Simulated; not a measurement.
# Li2Fe4Zn8, r2SCAN: a self-consistent calculation at fixed positions

Program: an electronic-structure code (development build), plane waves with its own PAW datasets. The cell is a known structure type with other elements put in, at an estimated volume. It was generated, and needn't be a real material.

## Input

Lengths are in Å, energies in eV and positions fractional. Keys for the starting density, mixing and convergence are left out.

```yaml
crystal:
  lattice:
    - [0.0, 4.51121776, 4.51121776]
    - [4.51121776, 0.0, 4.51121776]
    - [4.51121776, 4.51121776, 0.0]
  atoms:
    - { symbol: Li, position: [0.125, 0.125, 0.125] }
    - { symbol: Li, position: [0.875, 0.875, 0.875] }
    - { symbol: Fe, position: [0.5, 0.5, 0.5] }
    - { symbol: Fe, position: [0.0, 0.5, 0.5] }
    - { symbol: Fe, position: [0.5, 0.5, 0.0] }
    - { symbol: Fe, position: [0.5, 0.0, 0.5] }
    - { symbol: Zn, position: [0.2647, 0.2647, 0.2647] }
    - { symbol: Zn, position: [0.2941, 0.7353, 0.7353] }
    - { symbol: Zn, position: [0.2647, 0.2647, 0.7059] }
    - { symbol: Zn, position: [0.7353, 0.2941, 0.7353] }
    - { symbol: Zn, position: [0.7059, 0.2647, 0.2647] }
    - { symbol: Zn, position: [0.7353, 0.7353, 0.7353] }
    - { symbol: Zn, position: [0.2647, 0.7059, 0.2647] }
    - { symbol: Zn, position: [0.7353, 0.7353, 0.2941] }
kpoints:
  mp_grid: { grid: [4, 4, 4], shift: [0.0, 0.0, 0.0] }
magnetization:
  spin_polarized: false
scf:
  occupations: { method: methfessel_paxton, width: 0.0161 }
  lower_state_search: "off"
hamiltonian:
  pseudopotentials: { kind: paw }
  xc: r2scan
basis:
  ecutwfc: 500
```

## Result

- Free energy: -44938.1993 eV per cell, -3209.8714 eV per atom (its zero depends on the PAW datasets)
- Energy extrapolated to zero smearing: -44938.1991 eV per cell
- Valence electrons: 166
- k-points at the start of the run: 8
- Spin: not polarised

Electrons near each atom are the smooth valence density's integral over a sphere (radii in Å: Li 1.40, Fe 1.40, Zn 1.40). The spheres may overlap, only waves up to 11 Å⁻¹ are summed, and the values aren't ionic charges.

| Atom | Electrons |
|---|---|
| Li 1 | 3.19 |
| Li 2 | 3.19 |
| Fe 3 | 16.83 |
| Fe 4 | 16.83 |
| Fe 5 | 16.83 |
| Fe 6 | 16.83 |
| Zn 7 | 12.05 |
| Zn 8 | 12.05 |
| Zn 9 | 12.05 |
| Zn 10 | 12.05 |
| Zn 11 | 12.05 |
| Zn 12 | 12.05 |
| Zn 13 | 12.05 |
| Zn 14 | 12.05 |

Long-wave Fourier components of the smooth valence density, as its integral over the cell times exp(-iG·r), in electrons:

| h k l | d, Å | Re | Im |
|---|---|---|---|
| 0 0 1 | 5.209 | -36.7 | 0.00 |
| 0 1 0 | 5.209 | -36.7 | 0.00 |
| 1 0 0 | 5.209 | -36.7 | 0.00 |
| 1 1 1 | 5.209 | 36.7 | 0.00 |
| 1 2 1 | 3.190 | -5.91 | 0.00 |
| 2 1 1 | 3.190 | -5.91 | 0.00 |
| 0 1 -1 | 3.190 | 5.91 | 0.00 |
| 1 0 -1 | 3.190 | 5.91 | 0.00 |
| 1 1 2 | 3.190 | -5.91 | 0.00 |
| 1 -1 0 | 3.190 | 5.91 | 0.00 |
| 1 1 -1 | 2.720 | 21.0 | 0.00 |
| 1 2 0 | 2.720 | -21.0 | 0.00 |
| 1 2 2 | 2.720 | -21.0 | 0.00 |
| 2 1 0 | 2.720 | -21.0 | 0.00 |

This state isn't known to be the ground state.
